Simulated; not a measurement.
# O, PBE: a self-consistent calculation at fixed positions

Program: an electronic-structure code (development build), plane waves with its own PAW datasets. The system is an isolated atom, molecule or cluster in a periodic box.

## Input

Lengths are in Å, energies in eV and positions fractional. Keys for the starting density, mixing and convergence are left out.

```yaml
crystal:
  lattice:
    - [9.684373, 0.0, 0.0]
    - [0.0, 9.01913, 0.0]
    - [0.0, 0.0, 9.574526]
  atoms:
    - { symbol: O, position: [0.130023, 0.835065, 0.659856] }
kpoints:
  mp_grid: { grid: [1, 1, 1], shift: [0.0, 0.0, 0.0] }
magnetization:
  spin_polarized: false
scf:
  occupations: { method: fermi_dirac }
  lower_state_search: "off"
hamiltonian:
  pseudopotentials: { kind: paw }
  xc: pbe
basis:
  ecutwfc: 420
```

## Result

- Free energy: -560.3390 eV per cell, -560.3390 eV per atom (its zero depends on the PAW datasets)
- Energy extrapolated to zero smearing: -560.1480 eV per cell
- Valence electrons: 6
- k-points at the start of the run: 1
- Spin: not polarised

Electrons near each atom are the smooth valence density's integral over a sphere (radii in Å: O 0.95). The spheres may overlap, only waves up to 11 Å⁻¹ are summed, and the values aren't ionic charges.

| Atom | Electrons |
|---|---|
| O 1 | 5.00 |

Long-wave Fourier components of the smooth valence density, as its integral over the cell times exp(-iG·r), in electrons:

| h k l | d, Å | Re | Im |
|---|---|---|---|
| 1 0 0 | 9.684 | 3.95 | -4.21 |
| 0 0 1 | 9.575 | -3.10 | 4.87 |
| 0 1 0 | 9.019 | 2.93 | 4.94 |
| 1 0 1 | 6.809 | 1.38 | 5.39 |
| 1 0 -1 | 6.809 | -5.46 | -1.04 |
| 1 1 0 | 6.600 | 5.40 | 1.20 |
| 1 -1 0 | 6.600 | -1.54 | -5.32 |
| 0 1 1 | 6.565 | -5.52 | -0.18 |
| 0 1 -1 | 6.565 | 2.50 | -4.93 |
| 1 1 1 | 5.434 | -3.77 | 3.77 |
| 1 1 -1 | 5.434 | -1.81 | -5.01 |
| 1 -1 1 | 5.434 | 5.12 | 1.49 |
| 1 -1 -1 | 5.434 | -3.52 | 4.00 |
| 2 0 0 | 4.842 | -0.33 | -5.17 |

This state isn't known to be the ground state.
